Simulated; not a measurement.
# Cd2Sb2In, PBE with spin-orbit coupling: a self-consistent calculation at fixed positions

Program: an electronic-structure code (development build), plane waves with its own PAW datasets. The cell is a known structure type with other elements put in, at an estimated volume. It was generated, and needn't be a real material.

## Input

Lengths are in Å, energies in eV and positions fractional. Keys for the starting density, mixing and convergence are left out.

```yaml
crystal:
  lattice:
    - [2.293083, 3.971734, 0.0]
    - [-2.293083, 3.971734, 0.0]
    - [0.0, 0.0, 7.494322]
  atoms:
    - { symbol: Cd, position: [0.3333, 0.3334, 0.6297] }
    - { symbol: Cd, position: [0.6667, 0.6666, 0.3703] }
    - { symbol: Sb, position: [0.3333, 0.3334, 0.2387] }
    - { symbol: Sb, position: [0.6667, 0.6666, 0.7613] }
    - { symbol: In, position: [0.0, 0.0, 0.0] }
kpoints:
  mp_grid: { grid: [5, 5, 3], shift: [0.0, 0.0, 0.0] }
magnetization:
  noncollinear: true
  spin_orbit: true
scf:
  occupations: { method: gaussian, width: 0.0132 }
hamiltonian:
  pseudopotentials: { kind: paw_fr }
  xc: pbe
basis:
  ecutwfc: 420
```

## Result

- Free energy: -35087.7434 eV per cell, -7017.5487 eV per atom (its zero depends on the PAW datasets)
- Energy extrapolated to zero smearing: -35087.7429 eV per cell
- Valence electrons: 83
- k-points at the start of the run: 24
- Spin: spinor wavefunctions, with every site's spin moment under 0.01 μB

Electrons near each atom are the smooth valence density's integral over a sphere (radii in Å: Cd 1.40, Sb 1.40, In 1.40). The spheres may overlap, only waves up to 11 Å⁻¹ are summed, and the values aren't ionic charges.

| Atom | Electrons |
|---|---|
| Cd 1 | 18.78 |
| Cd 2 | 18.78 |
| Sb 3 | 13.17 |
| Sb 4 | 13.17 |
| In 5 | 11.33 |

Long-wave Fourier components of the smooth valence density, as its integral over the cell times exp(-iG·r), in electrons:

| h k l | d, Å | Re | Im |
|---|---|---|---|
| 0 0 1 | 7.494 | -11.8 | 0.00 |
| 0 1 0 | 3.972 | -17.3 | 0.00 |
| 1 0 0 | 3.972 | -17.3 | 0.00 |
| 1 1 0 | 3.972 | -17.3 | 0.00 |
| 0 0 2 | 3.747 | -13.6 | 0.00 |
| 0 1 1 | 3.509 | 19.2 | 0.00 |
| 0 1 -1 | 3.509 | 16.6 | 0.00 |
| 1 0 1 | 3.509 | 19.2 | 0.00 |
| 1 0 -1 | 3.509 | 16.6 | 0.00 |
| 1 1 1 | 3.509 | 16.6 | 0.00 |
| 1 1 -1 | 3.509 | 19.2 | 0.00 |
| 0 1 2 | 2.726 | -7.94 | 0.00 |
| 0 1 -2 | 2.726 | 39.4 | 0.00 |
| 1 0 2 | 2.726 | -7.96 | 0.00 |

This state isn't known to be the ground state.
